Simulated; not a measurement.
# Hf2NB2, r2SCANh: a self-consistent calculation at fixed positions

Program: an electronic-structure code (development build), plane waves with its own PAW datasets. The cell is a known structure type with other elements put in, at an estimated volume. It was generated, and needn't be a real material.

## Input

Lengths are in Å, energies in eV and positions fractional. Keys for the starting density, mixing and convergence are left out.

```yaml
crystal:
  lattice:
    - [3.041822, 0.0, 0.0]
    - [1.520911, -5.753141, 0.0]
    - [0.0, 0.0, -3.01597]
  atoms:
    - { symbol: Hf, position: [0.14491, 0.71018, 0.0] }
    - { symbol: Hf, position: [0.85509, 0.28982, 0.0] }
    - { symbol: "N", position: [0.5, 0.0, 0.5] }
    - { symbol: B, position: [0.2937, 0.4126, 0.5] }
    - { symbol: B, position: [0.7063, 0.5874, 0.5] }
kpoints:
  mp_grid: { grid: [4, 2, 4], shift: [0, 0, 0] }
magnetization:
  spin_polarized: false
scf:
  occupations: { method: gaussian, width: 0.0562 }
hamiltonian:
  pseudopotentials: { kind: paw }
  xc: r2scanh
basis:
  ecutwfc: 500
```

## Result

The hybrid ran on the mesh above. Its free energy and density were then corrected to a 6×3×6 mesh, by adding the change that an r2SCAN run showed between the two meshes.

- Free energy: -32160.2060 eV per cell, -6432.0412 eV per atom (its zero depends on the PAW datasets)
- Valence electrons: 63
- k-points at the start of the run: 18
- Spin: not polarised

Electrons near each atom are the smooth valence density's integral over a sphere (radii in Å: Hf 1.40, N 1.02, B 1.15). The spheres may overlap, only waves up to 11 Å⁻¹ are summed, and the values aren't ionic charges.

| Atom | Electrons |
|---|---|
| Hf 1 | 24.65 |
| Hf 2 | 24.65 |
| N 3 | 4.58 |
| B 4 | 3.65 |
| B 5 | 3.65 |

Long-wave Fourier components of the smooth valence density, as its integral over the cell times exp(-iG·r), in electrons:

| h k l | d, Å | Re | Im |
|---|---|---|---|
| 0 1 0 | 5.753 | -11.1 | 0.00 |
| 0 0 1 | 3.016 | 28.7 | 0.00 |
| 1 0 0 | 2.941 | 16.9 | 0.00 |
| 1 1 0 | 2.941 | 16.9 | 0.00 |
| 0 2 0 | 2.877 | -25.1 | 0.00 |
| 0 1 1 | 2.671 | -9.07 | 0.00 |
| 0 1 -1 | 2.671 | -9.07 | 0.00 |
| 1 2 0 | 2.383 | -28.1 | 0.00 |
| 1 -1 0 | 2.383 | -28.1 | 0.00 |
| 1 0 1 | 2.106 | 18.2 | 0.00 |
| 1 0 -1 | 2.106 | 18.2 | 0.00 |
| 1 1 1 | 2.106 | 18.2 | 0.00 |
| 1 1 -1 | 2.106 | 18.2 | 0.00 |
| 0 2 1 | 2.082 | -25.1 | 0.00 |

This state isn't known to be the ground state.
